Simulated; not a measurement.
# Ba2CuWO6, a composed functional: a self-consistent calculation at fixed positions

Program: an electronic-structure code (development build), plane waves with its own PAW datasets. The cell is strained, with displaced atoms. It was generated, and needn't be a real material.

## Input

Lengths are in Å, energies in eV and positions fractional. Keys for the starting density, mixing and convergence are left out.

```yaml
crystal:
  lattice:
    - [0.006147, 5.550613, 0.004056]
    - [5.552372, 0.006147, 0.001978]
    - [2.777725, 2.775232, -4.299822]
  atoms:
    - { symbol: Ba, position: [0.763035, 0.268557, 0.49192] }
    - { symbol: Ba, position: [0.235484, 0.746562, 0.527297] }
    - { symbol: Cu, position: [0.003319, 0.984892, 0.998435] }
    - { symbol: W, position: [0.476149, 0.485453, 0.022664] }
    - { symbol: O, position: [0.240124, 0.29224, 0.994563] }
    - { symbol: O, position: [0.271988, 0.775315, 0.005354] }
    - { symbol: O, position: [0.772876, 0.711626, 0.030765] }
    - { symbol: O, position: [0.751688, 0.242126, 0.991136] }
    - { symbol: O, position: [0.238455, 0.28753, 0.439405] }
    - { symbol: O, position: [0.746251, 0.727981, 0.524256] }
kpoints:
  mp_grid: { grid: [4, 4, 4], shift: [0.0, 0.0, 0.5] }
magnetization:
  spin_polarized: false
scf:
  occupations: { method: fermi_dirac, width: 0.0254 }
  lower_state_search: "off"
hamiltonian:
  pseudopotentials: { kind: paw }
  xc: { exchange: { pbe: 0.39, rpbe: 0.61 }, correlation: lda }
basis:
  ecutwfc: 420
```

## Result

- Free energy: -32641.9495 eV per cell, -3264.1949 eV per atom (its zero depends on the PAW datasets)
- Energy extrapolated to zero smearing: -32641.9387 eV per cell
- Valence electrons: 89
- k-points at the start of the run: 32
- Spin: not polarised

Electrons near each atom are the smooth valence density's integral over a sphere (radii in Å: Ba 1.40, Cu 1.40, W 1.40, O 0.95). The spheres may overlap, only waves up to 11 Å⁻¹ are summed, and the values aren't ionic charges.

| Atom | Electrons |
|---|---|
| Ba 1 | 7.48 |
| Ba 2 | 7.45 |
| Cu 3 | 19.03 |
| W 4 | 13.39 |
| O 5 | 5.84 |
| O 6 | 5.78 |
| O 7 | 5.75 |
| O 8 | 5.72 |
| O 9 | 5.86 |
| O 10 | 5.71 |

Long-wave Fourier components of the smooth valence density, as its integral over the cell times exp(-iG·r), in electrons:

| h k l | d, Å | Re | Im |
|---|---|---|---|
| 1 0 0 | 4.668 | 8.41 | -1.62 |
| 0 1 0 | 4.667 | 2.04 | 0.90 |
| 0 1 1 | 4.664 | 5.20 | 2.27 |
| 1 0 1 | 4.661 | 4.91 | -1.03 |
| 0 0 1 | 4.303 | 25.5 | -2.40 |
| 1 1 1 | 3.930 | 24.7 | 4.66 |
| 1 -1 0 | 3.921 | 24.0 | -0.96 |
| 1 1 0 | 2.904 | 18.4 | 1.78 |
| 1 1 2 | 2.900 | 19.2 | -0.91 |
| 1 -1 -1 | 2.899 | 18.1 | 1.17 |
| 1 -1 1 | 2.897 | 18.7 | -4.58 |
| 0 2 1 | 2.776 | 18.5 | 3.94 |
| 2 0 1 | 2.775 | 17.9 | 4.53 |
| 1 0 -1 | 2.550 | 8.49 | -2.36 |

This state isn't known to be the ground state.
